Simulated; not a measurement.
# PPbLi2, a composed functional: a self-consistent calculation at fixed positions

Program: an electronic-structure code (development build), plane waves with its own PAW datasets. The cell is a known structure type with other elements put in, at an estimated volume, with no exact symmetry. It was generated, and needn't be a real material.

## Input

Lengths are in Å, energies in eV and positions fractional. Keys for the starting density, mixing and convergence are left out.

```yaml
crystal:
  lattice:
    - [-0.0850276, 3.50221307, 3.70428373]
    - [3.45609857, 0.03097555, 3.58828058]
    - [3.39138416, 3.32149551, 0.09568997]
  atoms:
    - { symbol: P, position: [0.986007, 0.050459, 0.967034] }
    - { symbol: Pb, position: [0.487804, 0.512496, 0.522755] }
    - { symbol: Li, position: [0.24502, 0.265475, 0.256909] }
    - { symbol: Li, position: [0.723521, 0.770593, 0.770447] }
kpoints:
  mp_grid: { grid: [4, 5, 5], shift: [0.0, 0.5, 0.5] }
magnetization:
  spin_polarized: false
scf:
  occupations: { method: fermi_dirac }
  lower_state_search: "off"
hamiltonian:
  pseudopotentials: { kind: paw }
  xc:
    exchange: { pbe: { weight: 1.0, kappa: 0.733, mu: 0.1518 } }
    correlation: lda
basis:
  ecutwfc: 420
```

## Result

- Free energy: -13055.4595 eV per cell, -3263.8649 eV per atom (its zero depends on the PAW datasets)
- Energy extrapolated to zero smearing: -13055.4322 eV per cell
- Valence electrons: 25
- k-points at the start of the run: 51
- Spin: not polarised

Electrons near each atom are the smooth valence density's integral over a sphere (radii in Å: P 1.39, Pb 1.40, Li 1.40). The spheres may overlap, only waves up to 11 Å⁻¹ are summed, and the values aren't ionic charges.

| Atom | Electrons |
|---|---|
| P 1 | 4.13 |
| Pb 2 | 12.01 |
| Li 3 | 2.55 |
| Li 4 | 2.53 |

Long-wave Fourier components of the smooth valence density, as its integral over the cell times exp(-iG·r), in electrons:

| h k l | d, Å | Re | Im |
|---|---|---|---|
| 1 0 0 | 4.171 | -7.06 | -0.52 |
| 1 1 1 | 4.033 | -6.53 | 1.32 |
| 0 1 0 | 3.992 | -6.70 | -0.16 |
| 0 0 1 | 3.889 | -6.34 | 1.89 |
| 1 1 0 | 3.593 | 7.24 | -0.55 |
| 0 1 1 | 3.464 | 6.85 | -1.35 |
| 1 0 1 | 3.389 | 6.72 | 0.08 |
| 2 1 1 | 2.543 | 10.6 | -0.35 |
| 1 0 -1 | 2.498 | 10.1 | 1.80 |
| 1 2 1 | 2.489 | 9.96 | -2.34 |
| 1 -1 0 | 2.477 | 9.99 | 2.00 |
| 0 1 -1 | 2.394 | 9.56 | -0.13 |
| 1 1 2 | 2.372 | 9.27 | -2.03 |
| 2 1 0 | 2.197 | -4.06 | -0.42 |

This state isn't known to be the ground state.
